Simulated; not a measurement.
# Ge6Os2, HSE06: a self-consistent calculation at fixed positions

Program: an electronic-structure code (development build), plane waves with its own PAW datasets. The cell is a known structure type with other elements put in, then strained and with its atoms displaced. It was generated, and needn't be a real material.

## Input

Lengths are in Å, energies in eV and positions fractional. Keys for the starting density, mixing and convergence are left out.

```yaml
crystal:
  lattice:
    - [3.030479, 4.762, -0.059568]
    - [3.154212, -4.842226, 0.053607]
    - [0.004093, 0.050389, -4.20797]
  atoms:
    - { symbol: Ge, position: [0.785904, 0.136486, 0.728144] }
    - { symbol: Ge, position: [0.195273, 0.807904, 0.284707] }
    - { symbol: Os, position: [0.391332, 0.640457, 0.728754] }
    - { symbol: Os, position: [0.686377, 0.36888, 0.294492] }
    - { symbol: Ge, position: [0.321884, 0.128489, 0.721719] }
    - { symbol: Ge, position: [0.658753, 0.903045, 0.252583] }
    - { symbol: Ge, position: [0.101842, 0.320624, 0.233573] }
    - { symbol: Ge, position: [0.946282, 0.711161, 0.700487] }
kpoints:
  mp_grid: { grid: [2, 2, 3], shift: [0, 0, 0] }
magnetization:
  spin_polarized: false
scf:
  occupations: { method: fermi_dirac, width: 0.0306 }
hamiltonian:
  pseudopotentials: { kind: paw }
  xc: hse06
basis:
  ecutwfc: 420
```

## Result

The hybrid ran on the mesh above. Its free energy and density were then corrected to a 4×4×4 mesh, by adding the change that a PBE run showed between the two meshes.

- Free energy: -48538.7846 eV per cell, -6067.3481 eV per atom (its zero depends on the PAW datasets)
- Valence electrons: 116
- k-points at the start of the run: 8
- Spin: not polarised

Electrons near each atom are the smooth valence density's integral over a sphere (radii in Å: Ge 1.40, Os 1.40). The spheres may overlap, only waves up to 11 Å⁻¹ are summed, and the values aren't ionic charges.

| Atom | Electrons |
|---|---|
| Ge 1 | 13.35 |
| Ge 2 | 13.45 |
| Os 3 | 14.85 |
| Os 4 | 15.00 |
| Ge 5 | 13.09 |
| Ge 6 | 13.33 |
| Ge 7 | 13.13 |
| Ge 8 | 13.33 |

Long-wave Fourier components of the smooth valence density, as its integral over the cell times exp(-iG·r), in electrons:

| h k l | d, Å | Re | Im |
|---|---|---|---|
| 0 1 0 | 5.261 | 5.11 | 1.66 |
| 1 0 0 | 5.138 | 0.82 | 0.27 |
| 1 -1 0 | 4.800 | -13.2 | 3.55 |
| 0 0 1 | 4.207 | -13.4 | -0.15 |
| 0 1 -1 | 3.303 | 3.34 | -6.60 |
| 1 0 1 | 3.279 | 4.04 | -4.04 |
| 0 1 1 | 3.268 | -3.27 | 1.06 |
| 1 0 -1 | 3.232 | -4.27 | 1.66 |
| 1 -1 1 | 3.202 | 8.88 | 14.5 |
| 1 -1 -1 | 3.127 | -3.21 | -0.42 |
| 1 1 0 | 3.092 | 4.12 | 3.63 |
| 1 -2 0 | 2.872 | -6.73 | 5.30 |
| 2 -1 0 | 2.812 | -9.18 | -12.0 |
| 0 2 0 | 2.630 | -20.9 | -0.52 |

This state isn't known to be the ground state.
